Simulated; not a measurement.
# GeRbI3, a composed functional: a self-consistent calculation at fixed positions

Program: an electronic-structure code (development build), plane waves with its own PAW datasets. The cell is a slab in vacuum. It was generated, and needn't be a real material.

## Input

Lengths are in Å, energies in eV and positions fractional. Keys for the starting density, mixing and convergence are left out.

```yaml
crystal:
  lattice:
    - [5.84959, 0.0, 0.0]
    - [-0.058263, -5.872648, 0.0]
    - [0.0, 0.0, 20.01472302]
  atoms:
    - { symbol: Ge, position: [0.010762, 0.99886, 0.42468737] }
    - { symbol: Rb, position: [0.519489, 0.523799, 0.57531263] }
    - { symbol: I, position: [0.031418, 0.023096, 0.57459741] }
    - { symbol: I, position: [0.01181, 0.509446, 0.42538819] }
    - { symbol: I, position: [0.514409, 0.015804, 0.42471906] }
kpoints:
  mp_grid: { grid: [3, 3, 1], shift: [0.5, 0.5, 0.0] }
magnetization:
  spin_polarized: false
scf:
  occupations: { method: fermi_dirac }
  lower_state_search: "off"
hamiltonian:
  pseudopotentials: { kind: paw }
  xc: { exchange: r2scan, correlation: pbe }
efield:
  axis: 3
  dipole_correction: true
basis:
  ecutwfc: 500
```

## Result

- Free energy: -30166.0982 eV per cell, -6033.2196 eV per atom (its zero depends on the PAW datasets)
- Energy extrapolated to zero smearing: -30166.0978 eV per cell
- Valence electrons: 74
- k-points at the start of the run: 5
- Spin: not polarised

Electrons near each atom are the smooth valence density's integral over a sphere (radii in Å: Ge 1.40, Rb 1.40, I 1.40). The spheres may overlap, only waves up to 11 Å⁻¹ are summed, and the values aren't ionic charges.

| Atom | Electrons |
|---|---|
| Ge 1 | 12.37 |
| Rb 2 | 7.43 |
| I 3 | 15.09 |
| I 4 | 15.11 |
| I 5 | 15.11 |

Long-wave Fourier components of the smooth valence density, as the integral over the cell of the density times exp(-iG·r), in electrons:

| h k l | d, Å | Re | Im |
|---|---|---|---|
| 0 0 1 | 20.015 | -65.0 | -10.0 |
| 0 0 2 | 10.007 | 41.2 | 17.3 |
| 0 0 3 | 6.672 | -10.3 | -20.1 |
| 0 1 0 | 5.873 | 19.8 | -1.59 |
| 1 0 0 | 5.849 | 19.7 | -2.62 |
| 0 1 1 | 5.635 | -17.2 | -0.57 |
| 0 1 -1 | 5.635 | -17.8 | 3.37 |
| 1 0 1 | 5.614 | -16.8 | 0.37 |
| 1 0 -1 | 5.614 | -18.1 | 4.26 |
| 0 1 2 | 5.065 | 10.7 | 2.55 |
| 0 1 -2 | 5.065 | 11.6 | -4.34 |
| 1 0 2 | 5.050 | 10.1 | 1.96 |
| 1 0 -2 | 5.050 | 12.4 | -4.95 |
| 0 0 4 | 5.004 | -18.4 | 18.1 |

This state isn't known to be the ground state.
